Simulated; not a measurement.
# BiAgCs2Br6, a composed functional: a self-consistent calculation at fixed positions

Program: an electronic-structure code (development build), plane waves with its own PAW datasets. The cell is a slab in vacuum. It was generated, and needn't be a real material.

## Input

Lengths are in Å, energies in eV and positions fractional. Keys for the starting density, mixing and convergence are left out.

```yaml
crystal:
  lattice:
    - [7.886249, 0.0, 0.0]
    - [3.980768, -6.726343, 0.0]
    - [0.0, 0.0, 21.72170882]
  atoms:
    - { symbol: Bi, position: [0.224442, 0.208535, 0.53627259] }
    - { symbol: Ag, position: [0.538534, 0.553773, 0.3913136] }
    - { symbol: Cs, position: [0.567233, 0.535305, 0.60787769] }
    - { symbol: Cs, position: [0.888869, 0.878327, 0.46432352] }
    - { symbol: Br, position: [0.560561, 0.038088, 0.60539435] }
    - { symbol: Br, position: [0.069682, 0.031858, 0.6086864] }
    - { symbol: Br, position: [0.888705, 0.369101, 0.46143759] }
    - { symbol: Br, position: [0.373631, 0.380723, 0.46543665] }
    - { symbol: Br, position: [0.066798, 0.541263, 0.60484274] }
    - { symbol: Br, position: [0.390018, 0.870538, 0.46701452] }
kpoints:
  mp_grid: { grid: [3, 3, 1], shift: [0.0, 0.0, 0.0] }
magnetization:
  spin_polarized: false
scf:
  occupations: { method: fermi_dirac, width: 0.0101 }
  lower_state_search: "off"
hamiltonian:
  pseudopotentials: { kind: paw }
  xc:
    exchange: { pbe: { weight: 1.0, kappa: 1.085, mu: 0.2064 } }
    correlation: { pbe: { weight: 1.0, beta: 0.0475 } }
efield:
  axis: 3
  dipole_correction: true
  amplitude: 0.016
basis:
  ecutwfc: 420
```

## Result

- Free energy: -48053.6482 eV per cell, -4805.3648 eV per atom (its zero depends on the PAW datasets)
- Energy extrapolated to zero smearing: -48053.6482 eV per cell
- Valence electrons: 94
- k-points at the start of the run: 5
- Spin: not polarised

Electrons near each atom are the smooth valence density's integral over a sphere (radii in Å: Bi 1.40, Ag 1.40, Cs 1.40, Br 1.40). The spheres may overlap, only waves up to 11 Å⁻¹ are summed, and the values aren't ionic charges.

| Atom | Electrons |
|---|---|
| Bi 1 | 12.75 |
| Ag 2 | 17.84 |
| Cs 3 | 6.68 |
| Cs 4 | 6.68 |
| Br 5 | 6.08 |
| Br 6 | 6.08 |
| Br 7 | 6.10 |
| Br 8 | 6.13 |
| Br 9 | 6.09 |
| Br 10 | 6.13 |

Long-wave Fourier components of the smooth valence density, as its integral over the cell times exp(-iG·r), in electrons:

| h k l | d, Å | Re | Im |
|---|---|---|---|
| 0 0 1 | 21.722 | -80.8 | 3.36 |
| 0 0 2 | 10.861 | 47.9 | -3.47 |
| 0 0 3 | 7.241 | -11.2 | -0.13 |
| 1 1 0 | 6.820 | 3.75 | -14.3 |
| 1 0 0 | 6.787 | -14.5 | -8.23 |
| 0 1 0 | 6.726 | -13.1 | -5.55 |
| 1 1 1 | 6.507 | -4.91 | 0.68 |
| 1 1 -1 | 6.507 | 3.67 | 22.8 |
| 1 0 1 | 6.478 | 16.2 | 18.7 |
| 1 0 -1 | 6.478 | 5.15 | -1.31 |
| 0 1 1 | 6.425 | 15.4 | 16.9 |
| 0 1 -1 | 6.425 | 3.35 | -4.06 |
| 1 1 2 | 5.776 | -0.73 | 12.4 |
| 1 1 -2 | 5.776 | -13.2 | -23.3 |

This state isn't known to be the ground state.
